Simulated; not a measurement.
# NdCo2B2, a composed functional: a self-consistent calculation at fixed positions

Program: an electronic-structure code (development build), plane waves with its own PAW datasets. The cell is a known structure type with other elements put in, at an estimated volume. It was generated, and needn't be a real material.

## Input

Lengths are in Å, energies in eV and positions fractional. Keys for the starting density, mixing and convergence are left out.

```yaml
crystal:
  lattice:
    - [0.0, 3.598016, 0.0]
    - [3.598016, 0.0, 0.0]
    - [1.799008, 1.799008, -5.082423]
  atoms:
    - { symbol: Nd, position: [0.0, 0.0, 0.0] }
    - { symbol: Co, position: [0.75, 0.25, 0.5] }
    - { symbol: Co, position: [0.25, 0.75, 0.5] }
    - { symbol: B, position: [0.375, 0.375, 0.25] }
    - { symbol: B, position: [0.625, 0.625, 0.75] }
kpoints:
  mp_grid: { grid: [5, 5, 4], shift: [0.0, 0.0, 0.5] }
magnetization:
  spin_polarized: false
scf:
  occupations: { method: fermi_dirac, width: 0.0107 }
  lower_state_search: "off"
hamiltonian:
  pseudopotentials: { kind: paw }
  xc: { exchange: slater, correlation: lda }
basis:
  ecutwfc: 420
```

## Result

- Free energy: -17568.6783 eV per cell, -3513.7357 eV per atom (its zero depends on the PAW datasets)
- Energy extrapolated to zero smearing: -17568.6710 eV per cell
- Valence electrons: 54
- k-points at the start of the run: 30
- Spin: not polarised

Electrons near each atom are the smooth valence density's integral over a sphere (radii in Å: Nd 1.40, Co 1.39, B 1.15). The spheres may overlap, only waves up to 11 Å⁻¹ are summed, and the values aren't ionic charges.

| Atom | Electrons |
|---|---|
| Nd 1 | 11.65 |
| Co 2 | 16.95 |
| Co 3 | 16.95 |
| B 4 | 2.66 |
| B 5 | 2.66 |

Long-wave Fourier components of the smooth valence density, as its integral over the cell times exp(-iG·r), in electrons:

| h k l | d, Å | Re | Im |
|---|---|---|---|
| 0 0 1 | 5.082 | -20.0 | 0.00 |
| 0 1 0 | 3.392 | 5.27 | 0.00 |
| 0 1 1 | 3.392 | 5.27 | 0.00 |
| 1 0 0 | 3.392 | 5.27 | 0.00 |
| 1 0 1 | 3.392 | 5.27 | 0.00 |
| 1 1 1 | 2.544 | -15.8 | 0.00 |
| 1 -1 0 | 2.544 | -15.8 | 0.00 |
| 0 0 2 | 2.541 | 25.8 | 0.00 |
| 0 1 2 | 2.467 | 6.12 | 0.00 |
| 0 1 -1 | 2.467 | 6.12 | 0.00 |
| 1 0 2 | 2.467 | 6.12 | 0.00 |
| 1 0 -1 | 2.467 | 6.12 | 0.00 |
| 1 1 0 | 2.275 | 25.3 | 0.00 |
| 1 1 2 | 2.275 | 25.3 | 0.00 |

This state isn't known to be the ground state.
